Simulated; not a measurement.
# Y2Pd3Br2, a composed functional: a self-consistent calculation at fixed positions

Program: an electronic-structure code (development build), plane waves with its own PAW datasets. The cell is a crystal's, with a point defect. It was generated, and needn't be a real material.

## Input

Lengths are in Å, energies in eV and positions fractional. Keys for the starting density, mixing and convergence are left out.

```yaml
crystal:
  lattice:
    - [-3.368412, 6.561561, 3.423371]
    - [3.454851, -0.01204, 3.533889]
    - [3.462749, 3.337918, -0.019938]
  atoms:
    - { symbol: "Y", position: [0.244471, 0.727596, 0.513922] }
    - { symbol: "Y", position: [0.747314, 0.260598, 0.506173] }
    - { symbol: Pd, position: [0.623952, 0.866361, 0.256694] }
    - { symbol: Pd, position: [0.375148, 0.120172, 0.735944] }
    - { symbol: Pd, position: [0.877538, 0.61706, 0.759992] }
    - { symbol: Br, position: [0.001954, 0.01175, 0.978668] }
    - { symbol: Br, position: [0.506737, 0.502447, 0.988411] }
kpoints:
  mp_grid: { grid: [3, 4, 5], shift: [0.5, 0.5, 0.5] }
magnetization:
  spin_polarized: false
scf:
  occupations: { method: fermi_dirac }
  lower_state_search: "off"
hamiltonian:
  pseudopotentials: { kind: paw }
  xc: { exchange: r2scan, correlation: pbesol }
total_charge: -1
basis:
  ecutwfc: 500
```

## Result

- Free energy: -34304.1718 eV per cell, -4900.5960 eV per atom (its zero depends on the PAW datasets)
- Energy extrapolated to zero smearing: -34304.1147 eV per cell
- Valence electrons: 91
- k-points at the start of the run: 30
- Spin: not polarised

Electrons near each atom are the smooth valence density's integral over a sphere (radii in Å: Y 1.40, Pd 1.40, Br 1.40). The spheres may overlap, only waves up to 11 Å⁻¹ are summed, and the values aren't ionic charges.

| Atom | Electrons |
|---|---|
| Y 1 | 8.86 |
| Y 2 | 8.91 |
| Pd 3 | 17.37 |
| Pd 4 | 17.40 |
| Pd 5 | 17.43 |
| Br 6 | 6.17 |
| Br 7 | 6.18 |

Long-wave Fourier components of the smooth valence density, as its integral over the cell times exp(-iG·r), in electrons:

| h k l | d, Å | Re | Im |
|---|---|---|---|
| 1 0 0 | 7.770 | -11.7 | 11.9 |
| 0 1 0 | 4.239 | 8.01 | 10.3 |
| 0 1 1 | 4.160 | 10.0 | -8.81 |
| 1 0 1 | 4.064 | 12.3 | 11.8 |
| 0 0 1 | 3.984 | -6.25 | 15.8 |
| 1 -1 0 | 3.969 | -5.87 | -13.8 |
| 1 1 1 | 3.952 | -4.20 | -13.7 |
| 2 0 0 | 3.885 | -4.47 | 12.8 |
| 1 1 0 | 3.515 | -19.9 | -1.35 |
| 1 -1 -1 | 3.437 | -19.7 | 1.73 |
| 2 0 1 | 3.312 | -19.4 | 0.67 |
| 1 0 -1 | 3.185 | -7.44 | -8.23 |
| 2 1 1 | 3.110 | -10.7 | -10.2 |
| 2 -1 0 | 3.094 | -8.38 | -8.34 |

This state isn't known to be the ground state.
